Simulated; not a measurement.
# Sb3Li, a composed functional: a self-consistent calculation at fixed positions

Program: an electronic-structure code (development build), plane waves with its own PAW datasets. The cell is a known structure type with other elements put in, at an estimated volume, with no exact symmetry. It was generated, and needn't be a real material.

## Input

Lengths are in Å, energies in eV and positions fractional. Keys for the starting density, mixing and convergence are left out.

```yaml
crystal:
  lattice:
    - [-0.00720454, 3.62455659, 3.50528038]
    - [3.46081114, -0.00787647, 3.50595231]
    - [3.44470077, 3.60911915, 0.0082339]
  atoms:
    - { symbol: Sb, position: [0.00577, 0.002717, 0.004135] }
    - { symbol: Li, position: [0.500575, 0.522203, 0.49539] }
    - { symbol: Sb, position: [0.242547, 0.24547, 0.243723] }
    - { symbol: Sb, position: [0.761746, 0.752785, 0.734166] }
kpoints:
  mp_grid: { grid: [5, 5, 5], shift: [0.5, 0.5, 0.0] }
magnetization:
  spin_polarized: false
scf:
  occupations: { method: fermi_dirac }
  lower_state_search: "off"
hamiltonian:
  pseudopotentials: { kind: paw }
  xc: { exchange: { slater: 0.53, rpw86: 0.47 }, correlation: lda }
basis:
  ecutwfc: 420
```

## Result

- Free energy: -19573.8437 eV per cell, -4893.4609 eV per atom (its zero depends on the PAW datasets)
- Energy extrapolated to zero smearing: -19573.8081 eV per cell
- Valence electrons: 48
- k-points at the start of the run: 63
- Spin: not polarised

Electrons near each atom are the smooth valence density's integral over a sphere (radii in Å: Sb 1.40, Li 1.40). The spheres may overlap, only waves up to 11 Å⁻¹ are summed, and the values aren't ionic charges.

| Atom | Electrons |
|---|---|
| Sb 1 | 13.14 |
| Li 2 | 2.63 |
| Sb 3 | 13.17 |
| Sb 4 | 13.17 |

Long-wave Fourier components of the smooth valence density, as its integral over the cell times exp(-iG·r), in electrons:

| h k l | d, Å | Re | Im |
|---|---|---|---|
| 0 1 0 | 4.079 | 9.32 | 0.12 |
| 1 0 0 | 4.077 | 10.1 | -0.40 |
| 1 1 1 | 4.067 | 7.60 | -0.67 |
| 0 0 1 | 4.054 | 8.11 | -0.38 |
| 1 0 1 | 3.621 | -8.23 | -1.73 |
| 1 1 0 | 3.502 | -8.04 | -0.66 |
| 0 1 1 | 3.456 | -7.96 | -2.14 |
| 2 1 1 | 2.520 | 24.2 | -0.35 |
| 0 1 -1 | 2.514 | 24.2 | -1.17 |
| 1 -1 0 | 2.508 | 24.2 | -0.20 |
| 1 1 2 | 2.492 | 23.9 | 1.02 |
| 1 2 1 | 2.463 | 23.6 | -0.14 |
| 1 0 -1 | 2.457 | 23.6 | -1.34 |
| 2 0 1 | 2.172 | 3.71 | -0.72 |

This state isn't known to be the ground state.
